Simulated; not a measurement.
# F6KTl2Mo, PBE with spin-orbit coupling: a self-consistent calculation at fixed positions

Program: an electronic-structure code (development build), plane waves with its own PAW datasets. The cell is strained, with displaced atoms. It was generated, and needn't be a real material.

## Input

Lengths are in Å, energies in eV and positions fractional. Keys for the starting density, mixing and convergence are left out.

```yaml
crystal:
  lattice:
    - [-0.1481, 4.445098, 4.602764]
    - [4.394524, 0.050186, 4.404478]
    - [4.653452, 4.50574, -0.208741]
  atoms:
    - { symbol: F, position: [0.767772, 0.262003, 0.210488] }
    - { symbol: F, position: [0.227664, 0.760863, 0.263586] }
    - { symbol: F, position: [0.232126, 0.758664, 0.759245] }
    - { symbol: F, position: [0.803628, 0.220608, 0.761779] }
    - { symbol: F, position: [0.216723, 0.21905, 0.795538] }
    - { symbol: F, position: [0.766652, 0.783122, 0.225301] }
    - { symbol: K, position: [0.500137, 0.506562, 0.492939] }
    - { symbol: Tl, position: [0.257783, 0.243069, 0.255372] }
    - { symbol: Tl, position: [0.750461, 0.765605, 0.73609] }
    - { symbol: Mo, position: [0.964766, 0.017312, 0.021559] }
kpoints:
  mp_grid: { grid: [4, 4, 4], shift: [0.5, 0.5, 0.5] }
magnetization:
  noncollinear: true
  spin_orbit: true
scf:
  occupations: { method: fermi_dirac }
hamiltonian:
  pseudopotentials: { kind: paw_fr }
  xc: pbe
basis:
  ecutwfc: 420
```

## Result

- Free energy: -34307.9324 eV per cell, -3430.7932 eV per atom (its zero depends on the PAW datasets)
- Energy extrapolated to zero smearing: -34307.7387 eV per cell
- Valence electrons: 91
- k-points at the start of the run: 32
- Spin: spinor wavefunctions, with every site's spin moment under 0.01 μB

Electrons near each atom are the smooth valence density's integral over a sphere (radii in Å: F 0.96, K 1.40, Tl 1.40, Mo 1.40). The spheres may overlap, only waves up to 11 Å⁻¹ are summed, and the values aren't ionic charges.

| Atom | Electrons |
|---|---|
| F 1 | 6.71 |
| F 2 | 6.67 |
| F 3 | 6.64 |
| F 4 | 6.73 |
| F 5 | 6.67 |
| F 6 | 6.71 |
| K 7 | 8.00 |
| Tl 8 | 11.08 |
| Tl 9 | 11.07 |
| Mo 10 | 12.77 |

Long-wave Fourier components of the smooth valence density, as its integral over the cell times exp(-iG·r), in electrons:

| h k l | d, Å | Re | Im |
|---|---|---|---|
| 0 0 1 | 5.450 | 7.39 | -1.81 |
| 1 0 0 | 5.354 | 9.75 | 2.06 |
| 1 1 1 | 5.138 | 7.62 | -0.47 |
| 0 1 0 | 5.061 | 9.23 | -0.74 |
| 1 1 0 | 4.595 | 11.5 | 0.02 |
| 0 1 1 | 4.583 | 10.5 | -4.06 |
| 1 0 1 | 4.449 | 11.3 | 4.37 |
| 1 0 -1 | 3.398 | 18.4 | 1.48 |
| 1 1 2 | 3.232 | 17.4 | -1.17 |
| 0 1 -1 | 3.197 | 17.6 | -4.99 |
| 2 1 1 | 3.195 | 18.0 | 3.14 |
| 1 -1 0 | 3.154 | 16.9 | 4.40 |
| 1 2 1 | 3.111 | 16.8 | -2.04 |
| 0 1 2 | 2.846 | 0.52 | -3.56 |

A later search on this cell and these settings reached a state 112 meV per atom lower, so the state above isn't the ground state.
